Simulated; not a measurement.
# W2Li2O8Rh, PBE: a self-consistent calculation at fixed positions

Program: an electronic-structure code (development build), plane waves with its own PAW datasets. The cell is a slab in vacuum. It was generated, and needn't be a real material.

## Input

Lengths are in Å, energies in eV and positions fractional. Keys for the starting density, mixing and convergence are left out.

```yaml
crystal:
  lattice:
    - [5.660179, 0.0, 0.0]
    - [0.27986, -7.753696, 0.0]
    - [0.0, 0.0, 15.425817]
  atoms:
    - { symbol: W, position: [0.75214, 0.999597, 0.190355] }
    - { symbol: W, position: [0.779621, 0.597703, 0.133924] }
    - { symbol: Li, position: [0.938389, 0.263646, 0.000401] }
    - { symbol: Li, position: [0.258973, 0.932501, 0.089904] }
    - { symbol: O, position: [0.822636, 0.059931, 0.043676] }
    - { symbol: O, position: [0.340627, 0.132794, 0.044205] }
    - { symbol: O, position: [0.600189, 0.213126, 0.198329] }
    - { symbol: O, position: [0.972987, 0.407315, 0.102356] }
    - { symbol: O, position: [0.449498, 0.524588, 0.101211] }
    - { symbol: O, position: [0.755245, 0.65866, 0.007723] }
    - { symbol: O, position: [0.534112, 0.855117, 0.153666] }
    - { symbol: O, position: [0.010312, 0.779653, 0.165767] }
    - { symbol: Rh, position: [0.243006, 0.310374, 0.159879] }
kpoints:
  mp_grid: { grid: [3, 3, 1], shift: [0.5, 0.5, 0.0] }
magnetization:
  spin_polarized: false
scf:
  occupations: { method: fermi_dirac }
  lower_state_search: "off"
hamiltonian:
  pseudopotentials: { kind: paw }
  xc: pbe
basis:
  ecutwfc: 420
```

## Result

- Free energy: -32110.5906 eV per cell, -2470.0454 eV per atom (its zero depends on the PAW datasets)
- Energy extrapolated to zero smearing: -32110.4287 eV per cell
- Valence electrons: 99
- k-points at the start of the run: 5
- Spin: not polarised

Electrons near each atom are the smooth valence density's integral over a sphere (radii in Å: W 1.40, Li 1.40, O 0.95, Rh 1.40). The spheres may overlap, only waves up to 11 Å⁻¹ are summed, and the values aren't ionic charges.

| Atom | Electrons |
|---|---|
| W 1 | 12.74 |
| W 2 | 12.58 |
| Li 3 | 3.07 |
| Li 4 | 3.45 |
| O 5 | 5.36 |
| O 6 | 5.36 |
| O 7 | 5.62 |
| O 8 | 5.76 |
| O 9 | 5.47 |
| O 10 | 5.39 |
| O 11 | 5.70 |
| O 12 | 5.59 |
| Rh 13 | 16.04 |

Long-wave Fourier components of the smooth valence density, as its integral over the cell times exp(-iG·r), in electrons:

| h k l | d, Å | Re | Im |
|---|---|---|---|
| 0 0 1 | 15.426 | 63.7 | -64.5 |
| 0 1 0 | 7.754 | 0.28 | -8.11 |
| 0 0 2 | 7.713 | -3.42 | -68.9 |
| 0 1 1 | 6.928 | -9.01 | -5.59 |
| 0 1 -1 | 6.928 | 3.01 | -2.63 |
| 1 0 0 | 5.657 | 0.18 | 14.9 |
| 0 1 2 | 5.468 | -9.47 | 6.65 |
| 0 1 -2 | 5.468 | -0.56 | -2.83 |
| 1 0 1 | 5.311 | 9.78 | 10.7 |
| 1 0 -1 | 5.311 | -6.34 | 7.15 |
| 0 0 3 | 5.142 | -36.4 | -23.6 |
| 1 1 0 | 4.650 | -23.7 | 7.52 |
| 1 0 2 | 4.561 | 8.62 | 0.45 |
| 1 0 -2 | 4.561 | -1.12 | -0.44 |

This state isn't known to be the ground state.
